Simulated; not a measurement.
# Tb4In2S10, r2SCAN: a self-consistent calculation at fixed positions

Program: an electronic-structure code (development build), plane waves with its own PAW datasets. The cell is a known structure type with other elements put in, then strained and with its atoms displaced. It was generated, and needn't be a real material.

## Input

Lengths are in Å, energies in eV and positions fractional. Keys for the starting density, mixing and convergence are left out.

```yaml
crystal:
  lattice:
    - [7.724931, 0.032643, 0.102613]
    - [0.047571, 11.499144, 0.131313]
    - [0.050603, 0.044436, 3.759422]
  atoms:
    - { symbol: Tb, position: [0.459382, 0.176545, 0.487189] }
    - { symbol: Tb, position: [0.532814, 0.827207, 0.503903] }
    - { symbol: Tb, position: [0.96716, 0.32373, 0.493956] }
    - { symbol: Tb, position: [0.038274, 0.67321, 0.504943] }
    - { symbol: In, position: [0.009116, 0.999763, 0.008055] }
    - { symbol: In, position: [0.500809, 0.500354, 0.020081] }
    - { symbol: S, position: [0.831363, 0.093847, 0.5095] }
    - { symbol: S, position: [0.176895, 0.905518, 0.493542] }
    - { symbol: S, position: [0.323634, 0.404757, 0.51253] }
    - { symbol: S, position: [0.667734, 0.594812, 0.495795] }
    - { symbol: S, position: [0.176821, 0.192606, 0.994294] }
    - { symbol: S, position: [0.829646, 0.810183, 0.009864] }
    - { symbol: S, position: [0.672491, 0.306301, 0.017059] }
    - { symbol: S, position: [0.326558, 0.69732, 0.97794] }
    - { symbol: S, position: [0.495485, 0.001307, 0.98259] }
    - { symbol: S, position: [0.003612, 0.4987, 0.008703] }
kpoints:
  mp_grid: { grid: [3, 2, 5], shift: [0.5, 0.0, 0.5] }
magnetization:
  spin_polarized: false
scf:
  occupations: { method: fermi_dirac }
  lower_state_search: standard
hamiltonian:
  pseudopotentials: { kind: paw }
  xc: r2scan
basis:
  ecutwfc: 500
```

## Result

- Free energy: -60111.9082 eV per cell, -3756.9943 eV per atom (its zero depends on the PAW datasets)
- Energy extrapolated to zero smearing: -60111.7651 eV per cell
- Valence electrons: 162
- k-points at the start of the run: 16
- Spin: not polarised

Electrons near each atom are the smooth valence density's integral over a sphere (radii in Å: Tb 1.40, In 1.40, S 1.32). The spheres may overlap, only waves up to 11 Å⁻¹ are summed, and the values aren't ionic charges.

| Atom | Electrons |
|---|---|
| Tb 1 | 16.71 |
| Tb 2 | 16.71 |
| Tb 3 | 16.70 |
| Tb 4 | 16.68 |
| In 5 | 11.52 |
| In 6 | 11.50 |
| S 7 | 5.34 |
| S 8 | 5.38 |
| S 9 | 5.35 |
| S 10 | 5.36 |
| S 11 | 5.40 |
| S 12 | 5.36 |
| S 13 | 5.37 |
| S 14 | 5.37 |
| S 15 | 5.37 |
| S 16 | 5.38 |

Long-wave Fourier components of the smooth valence density, as its integral over the cell times exp(-iG·r), in electrons:

| h k l | d, Å | Re | Im |
|---|---|---|---|
| 0 1 0 | 11.496 | 0.34 | -0.39 |
| 1 0 0 | 7.723 | -0.04 | -2.64 |
| 1 1 0 | 6.434 | -6.08 | -1.07 |
| 1 -1 0 | 6.387 | -5.72 | -0.39 |
| 0 2 0 | 5.748 | -13.6 | 0.39 |
| 1 2 0 | 4.629 | -6.46 | -0.23 |
| 1 -2 0 | 4.594 | 6.70 | 0.70 |
| 2 0 0 | 3.861 | 57.4 | -0.56 |
| 0 3 0 | 3.832 | -0.18 | 1.59 |
| 0 0 1 | 3.758 | -28.5 | -1.94 |
| 2 1 0 | 3.669 | 15.8 | 0.98 |
| 2 -1 0 | 3.652 | -16.4 | 0.76 |
| 0 1 1 | 3.596 | -1.88 | 0.96 |
| 0 1 -1 | 3.548 | 2.27 | -0.60 |

This state isn't known to be the ground state.
